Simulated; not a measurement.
# Sn2Br6, r2SCAN: a self-consistent calculation at fixed positions

Program: an electronic-structure code (development build), plane waves with its own PAW datasets. The cell is a known structure type with other elements put in, then strained and with its atoms displaced. It was generated, and needn't be a real material.

## Input

Lengths are in Å, energies in eV and positions fractional. Keys for the starting density, mixing and convergence are left out.

```yaml
crystal:
  lattice:
    - [3.350431, 6.017169, -0.006528]
    - [3.381181, -6.034956, -0.096934]
    - [2.300751, -0.054174, -6.43851]
  atoms:
    - { symbol: Sn, position: [0.132731, 0.820359, 0.490006] }
    - { symbol: Sn, position: [0.847563, 0.198804, 0.485867] }
    - { symbol: Br, position: [0.596097, 0.935621, 0.28265] }
    - { symbol: Br, position: [0.063469, 0.404259, 0.751403] }
    - { symbol: Br, position: [0.419252, 0.059868, 0.744912] }
    - { symbol: Br, position: [0.946174, 0.566013, 0.219793] }
    - { symbol: Br, position: [0.794812, 0.801134, 0.732399] }
    - { symbol: Br, position: [0.232275, 0.226288, 0.247499] }
kpoints:
  mp_grid: { grid: [3, 3, 3], shift: [0.5, 0.0, 0.0] }
magnetization:
  spin_polarized: false
scf:
  occupations: { method: fermi_dirac, width: 0.011 }
  lower_state_search: "off"
hamiltonian:
  pseudopotentials: { kind: paw }
  xc: r2scan
basis:
  ecutwfc: 500
```

## Result

- Free energy: -28839.4426 eV per cell, -3604.9303 eV per atom (its zero depends on the PAW datasets)
- Energy extrapolated to zero smearing: -28839.4426 eV per cell
- Valence electrons: 70
- k-points at the start of the run: 14
- Spin: not polarised

Electrons near each atom are the smooth valence density's integral over a sphere (radii in Å: Sn 1.40, Br 1.40). The spheres may overlap, only waves up to 11 Å⁻¹ are summed, and the values aren't ionic charges.

| Atom | Electrons |
|---|---|
| Sn 1 | 12.18 |
| Sn 2 | 12.10 |
| Br 3 | 6.11 |
| Br 4 | 6.07 |
| Br 5 | 6.06 |
| Br 6 | 6.13 |
| Br 7 | 6.14 |
| Br 8 | 6.10 |

Long-wave Fourier components of the smooth valence density, as its integral over the cell times exp(-iG·r), in electrons:

| h k l | d, Å | Re | Im |
|---|---|---|---|
| 0 0 1 | 6.402 | -24.6 | -1.56 |
| 1 -1 0 | 6.026 | -13.9 | -0.10 |
| 1 0 0 | 5.587 | 17.2 | 0.77 |
| 0 1 0 | 5.585 | 11.6 | -1.46 |
| 0 1 1 | 5.085 | -11.7 | 0.49 |
| 1 0 1 | 5.035 | -12.5 | -2.09 |
| 1 -1 -1 | 4.421 | 9.36 | -0.96 |
| 1 -1 1 | 4.355 | 9.65 | 1.13 |
| 1 0 -1 | 3.690 | -9.80 | -0.63 |
| 0 1 -1 | 3.670 | -7.44 | -0.75 |
| 2 -1 0 | 3.388 | -17.8 | -2.96 |
| 1 -2 0 | 3.387 | -15.7 | -3.09 |
| 1 1 1 | 3.328 | -17.0 | -1.27 |
| 1 -2 -1 | 3.279 | -1.63 | 3.49 |

This state isn't known to be the ground state.
